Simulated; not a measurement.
# Pb2Bi2Tb2O4, r2SCAN: a self-consistent calculation at fixed positions

Program: an electronic-structure code (development build), plane waves with its own PAW datasets. The cell is a known structure type with other elements put in, then strained and with its atoms displaced. It was generated, and needn't be a real material.

## Input

Lengths are in Å, energies in eV and positions fractional. Keys for the starting density, mixing and convergence are left out.

```yaml
crystal:
  lattice:
    - [-5.625864, -0.052372, -0.111388]
    - [-0.051888, -5.625959, -0.240688]
    - [2.935911, 0.294396, 6.297229]
  atoms:
    - { symbol: Pb, position: [0.39988, 0.745402, 0.773549], spin: 0.0 }
    - { symbol: Pb, position: [0.614264, 0.275922, 0.237543], spin: 0.0 }
    - { symbol: Bi, position: [0.056195, 0.745462, 0.172498], spin: 0.0 }
    - { symbol: Bi, position: [0.886118, 0.253057, 0.810112], spin: 0.0 }
    - { symbol: Tb, position: [0.760929, 0.759579, 0.491746], spin: 6.0 }
    - { symbol: Tb, position: [0.253672, 0.240177, 0.514981], spin: -6.0 }
    - { symbol: O, position: [0.746893, 0.009684, 0.996794], spin: 0.0 }
    - { symbol: O, position: [0.245787, 0.507583, 0.031125], spin: 0.0 }
    - { symbol: O, position: [0.247217, 0.016657, 0.014457], spin: 0.0 }
    - { symbol: O, position: [0.752094, 0.488685, 0.004683], spin: 0.0 }
kpoints:
  mp_grid: { grid: [4, 3, 3], shift: [0.5, 0.5, 0.0] }
magnetization:
  spin_polarized: true
scf:
  occupations: { method: fermi_dirac }
hamiltonian:
  pseudopotentials: { kind: paw }
  xc: r2scan
basis:
  ecutwfc: 500
```

## Result

- Free energy: -70846.4535 eV per cell, -7084.6453 eV per atom (its zero depends on the PAW datasets)
- Energy extrapolated to zero smearing: -70846.3107 eV per cell
- Valence electrons: 120
- k-points at the start of the run: 18
- Spin: collinear
- Total spin moment of the cell: about 0.1 μB

Electrons near each atom are the smooth valence density's integral over a sphere (radii in Å: Pb 1.40, Bi 1.40, Tb 1.40, O 0.95). The spheres may overlap, only waves up to 11 Å⁻¹ are summed, and the values aren't ionic charges. The spin moments are the program's own, from other spheres that don't overlap.

| Atom | Electrons | Spin moment, μB |
|---|---|---|
| Pb 1 | 12.00 | 0.00 |
| Pb 2 | 12.02 | 0.00 |
| Bi 3 | 12.93 | 0.00 |
| Bi 4 | 12.83 | 0.00 |
| Tb 5 | 16.77 | 5.98 |
| Tb 6 | 16.76 | -5.96 |
| O 7 | 5.63 | 0.00 |
| O 8 | 5.64 | 0.00 |
| O 9 | 5.56 | 0.00 |
| O 10 | 5.71 | 0.01 |

Long-wave Fourier components of the smooth valence density, as its integral over the cell times exp(-iG·r), in electrons:

| h k l | d, Å | Re | Im |
|---|---|---|---|
| 0 0 1 | 6.221 | 2.67 | -0.41 |
| 0 1 0 | 5.610 | -0.79 | -0.92 |
| 1 0 -1 | 5.199 | 2.20 | 2.73 |
| 1 0 0 | 5.051 | 3.45 | 4.25 |
| 0 1 -1 | 4.354 | -3.60 | -1.54 |
| 0 1 1 | 4.000 | -0.42 | 2.80 |
| 1 1 -1 | 3.913 | 3.33 | -1.34 |
| 1 -1 0 | 3.792 | 5.88 | -3.27 |
| 1 -1 -1 | 3.721 | -2.83 | 2.73 |
| 1 1 0 | 3.717 | -4.34 | 1.52 |
| 1 0 -2 | 3.400 | 14.4 | 0.40 |
| 1 0 1 | 3.278 | 7.07 | -1.31 |
| 0 0 2 | 3.111 | 16.0 | -3.87 |
| 1 1 -2 | 3.016 | -50.9 | -0.87 |

This state isn't known to be the ground state. An open f shell has many self-consistent states, and a run often ends in a higher one.
